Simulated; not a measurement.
# Rh8Sr4, PBE: a self-consistent calculation at fixed positions

Program: an electronic-structure code (development build), plane waves with its own PAW datasets. The cell is strained, with displaced atoms. It was generated, and needn't be a real material.

## Input

Lengths are in Å, energies in eV and positions fractional. Keys for the starting density, mixing and convergence are left out.

```yaml
crystal:
  lattice:
    - [-3.758538, -0.022008, 3.7703]
    - [3.776587, -0.008462, 3.788349]
    - [0.013546, 7.632644, -0.030469]
  atoms:
    - { symbol: Rh, position: [0.993075, 0.279227, 0.621145] }
    - { symbol: Rh, position: [0.505496, 0.730635, 0.133517] }
    - { symbol: Rh, position: [0.272901, 0.510669, 0.87734] }
    - { symbol: Rh, position: [0.763978, 0.978585, 0.368892] }
    - { symbol: Rh, position: [0.239717, 0.014193, 0.357676] }
    - { symbol: Rh, position: [0.72471, 0.55341, 0.875772] }
    - { symbol: Rh, position: [0.971703, 0.752735, 0.632473] }
    - { symbol: Rh, position: [0.491604, 0.228725, 0.113172] }
    - { symbol: Sr, position: [0.978959, 0.001568, 0.022199] }
    - { symbol: Sr, position: [0.486523, 0.48922, 0.504951] }
    - { symbol: Sr, position: [0.987831, 0.518445, 0.225616] }
    - { symbol: Sr, position: [0.497041, 0.041729, 0.768821] }
kpoints:
  mp_grid: { grid: [4, 4, 3], shift: [0.5, 0.0, 0.5] }
magnetization:
  spin_polarized: false
scf:
  occupations: { method: fermi_dirac }
  lower_state_search: "off"
hamiltonian:
  pseudopotentials: { kind: paw }
  xc: pbe
basis:
  ecutwfc: 420
```

## Result

- Free energy: -65401.2386 eV per cell, -5450.1032 eV per atom (its zero depends on the PAW datasets)
- Energy extrapolated to zero smearing: -65401.0401 eV per cell
- Valence electrons: 176
- k-points at the start of the run: 24
- Spin: not polarised

Electrons near each atom are the smooth valence density's integral over a sphere (radii in Å: Rh 1.40, Sr 1.40). The spheres may overlap, only waves up to 11 Å⁻¹ are summed, and the values aren't ionic charges.

| Atom | Electrons |
|---|---|
| Rh 1 | 16.27 |
| Rh 2 | 16.49 |
| Rh 3 | 16.44 |
| Rh 4 | 16.38 |
| Rh 5 | 16.34 |
| Rh 6 | 16.51 |
| Rh 7 | 16.32 |
| Rh 8 | 16.41 |
| Sr 9 | 8.33 |
| Sr 10 | 8.25 |
| Sr 11 | 8.31 |
| Sr 12 | 8.30 |

Long-wave Fourier components of the smooth valence density, as its integral over the cell times exp(-iG·r), in electrons:

| h k l | d, Å | Re | Im |
|---|---|---|---|
| 0 0 1 | 7.632 | 4.65 | -2.18 |
| 0 1 0 | 5.349 | -1.76 | 5.02 |
| 1 0 0 | 5.324 | -2.44 | 3.67 |
| 0 1 -1 | 4.387 | -21.0 | 31.5 |
| 1 0 -1 | 4.383 | -26.7 | -21.0 |
| 0 1 1 | 4.374 | -21.9 | -25.5 |
| 1 0 1 | 4.350 | -31.1 | 17.8 |
| 0 0 2 | 3.816 | -3.08 | -2.47 |
| 1 1 0 | 3.779 | -5.45 | 2.97 |
| 1 -1 0 | 3.768 | 12.5 | -0.72 |
| 1 1 -1 | 3.398 | 4.02 | 2.45 |
| 1 -1 -1 | 3.383 | 0.51 | -0.67 |
| 1 1 1 | 3.376 | -2.21 | -0.41 |
| 1 -1 1 | 3.373 | 1.71 | -0.93 |

This state isn't known to be the ground state.
